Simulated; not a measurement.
# TmHg, PBE: a self-consistent calculation at fixed positions

Program: an electronic-structure code (development build), plane waves with its own PAW datasets. The cell matches entry 1523867 of the Crystallography Open Database, at 0.993 times its volume per atom.

## Input

Lengths are in Å, energies in eV and positions fractional. Keys for the starting density, mixing and convergence are left out.

```yaml
crystal:
  lattice:
    - [3.623742, 0.0, 0.0]
    - [0.0, 3.623742, 0.0]
    - [0.0, 0.0, 3.623742]
  atoms:
    - { symbol: Tm, position: [0.5, 0.5, 0.5] }
    - { symbol: Hg, position: [0.0, 0.0, 0.0] }
kpoints:
  mp_grid: { grid: [5, 5, 5], shift: [0.0, 0.0, 0.0] }
magnetization:
  spin_polarized: false
scf:
  occupations: { method: fermi_dirac }
  lower_state_search: "off"
hamiltonian:
  pseudopotentials: { kind: paw }
  xc: pbe
basis:
  ecutwfc: 420
```

## Result

- Free energy: -26725.9938 eV per cell, -13362.9969 eV per atom (its zero depends on the PAW datasets)
- Energy extrapolated to zero smearing: -26725.8106 eV per cell
- Valence electrons: 43
- k-points at the start of the run: 10
- Spin: not polarised

Electrons near each atom are the smooth valence density's integral over a sphere (radii in Å: Tm 1.40, Hg 1.40). The spheres may overlap, only waves up to 11 Å⁻¹ are summed, and the values aren't ionic charges.

| Atom | Electrons |
|---|---|
| Tm 1 | 20.87 |
| Hg 2 | 18.82 |

Long-wave Fourier components of the smooth valence density, as its integral over the cell times exp(-iG·r), in electrons:

| h k l | d, Å | Re | Im |
|---|---|---|---|
| 0 0 1 | 3.624 | -3.02 | 0.00 |
| 0 1 0 | 3.624 | -3.02 | 0.00 |
| 1 0 0 | 3.624 | -3.02 | 0.00 |
| 0 1 1 | 2.562 | 25.0 | 0.00 |
| 0 1 -1 | 2.562 | 25.0 | 0.00 |
| 1 0 1 | 2.562 | 25.0 | 0.00 |
| 1 0 -1 | 2.562 | 25.0 | 0.00 |
| 1 1 0 | 2.562 | 25.0 | 0.00 |
| 1 -1 0 | 2.562 | 25.0 | 0.00 |
| 1 1 1 | 2.092 | -4.04 | 0.00 |
| 1 1 -1 | 2.092 | -4.04 | 0.00 |
| 1 -1 1 | 2.092 | -4.04 | 0.00 |
| 1 -1 -1 | 2.092 | -4.04 | 0.00 |
| 0 0 2 | 1.812 | 17.0 | 0.00 |

This state isn't known to be the ground state.
